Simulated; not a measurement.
# Zr2Se2Ge2, a composed functional: a self-consistent calculation at fixed positions

Program: an electronic-structure code (development build), plane waves with its own PAW datasets. The cell is strained, with displaced atoms. It was generated, and needn't be a real material.

## Input

Lengths are in Å, energies in eV and positions fractional. Keys for the starting density, mixing and convergence are left out.

```yaml
crystal:
  lattice:
    - [3.720946, -0.041383, 0.033449]
    - [-0.041383, 3.798341, -0.001902]
    - [0.074652, -0.004245, 8.333539]
  atoms:
    - { symbol: Zr, position: [0.027052, 0.460588, 0.28127] }
    - { symbol: Zr, position: [0.43607, 0.020967, 0.745455] }
    - { symbol: Se, position: [0.998144, 0.562824, 0.622052] }
    - { symbol: Se, position: [0.525822, 0.074747, 0.377838] }
    - { symbol: Ge, position: [0.019762, 0.103337, 0.993555] }
    - { symbol: Ge, position: [0.553279, 0.54672, 0.002732] }
kpoints:
  mp_grid: { grid: [5, 5, 2], shift: [0.5, 0.5, 0.5] }
magnetization:
  spin_polarized: false
scf:
  occupations: { method: gaussian, width: 0.1868 }
  lower_state_search: "off"
hamiltonian:
  pseudopotentials: { kind: paw }
  xc: { exchange: b88, correlation: lyp }
basis:
  ecutwfc: 420
```

## Result

- Free energy: -27967.7751 eV per cell, -4661.2959 eV per atom (its zero depends on the PAW datasets)
- Energy extrapolated to zero smearing: -27967.7572 eV per cell
- Valence electrons: 84
- k-points at the start of the run: 25
- Spin: not polarised

Electrons near each atom are the smooth valence density's integral over a sphere (radii in Å: Zr 1.40, Se 1.40, Ge 1.40). The spheres may overlap, only waves up to 11 Å⁻¹ are summed, and the values aren't ionic charges.

| Atom | Electrons |
|---|---|
| Zr 1 | 10.10 |
| Zr 2 | 10.07 |
| Se 3 | 15.23 |
| Se 4 | 15.33 |
| Ge 5 | 13.26 |
| Ge 6 | 13.18 |

Long-wave Fourier components of the smooth valence density, as its integral over the cell times exp(-iG·r), in electrons:

| h k l | d, Å | Re | Im |
|---|---|---|---|
| 0 0 1 | 8.332 | 2.28 | 0.50 |
| 0 0 2 | 4.166 | 8.15 | 3.13 |
| 0 1 0 | 3.798 | -1.97 | -7.15 |
| 1 0 0 | 3.720 | 1.14 | 0.20 |
| 0 1 -1 | 3.457 | 7.15 | -1.23 |
| 0 1 1 | 3.455 | -7.73 | -3.51 |
| 1 0 1 | 3.420 | 2.14 | 5.02 |
| 1 0 -1 | 3.374 | -3.62 | -3.22 |
| 0 1 -2 | 2.808 | -11.9 | -18.6 |
| 0 1 2 | 2.806 | 7.78 | 16.7 |
| 1 0 2 | 2.800 | -0.66 | -12.5 |
| 0 0 3 | 2.777 | 35.5 | -0.18 |
| 1 0 -2 | 2.750 | 1.58 | 22.1 |
| 1 -1 0 | 2.687 | -11.1 | -3.39 |

This state isn't known to be the ground state.
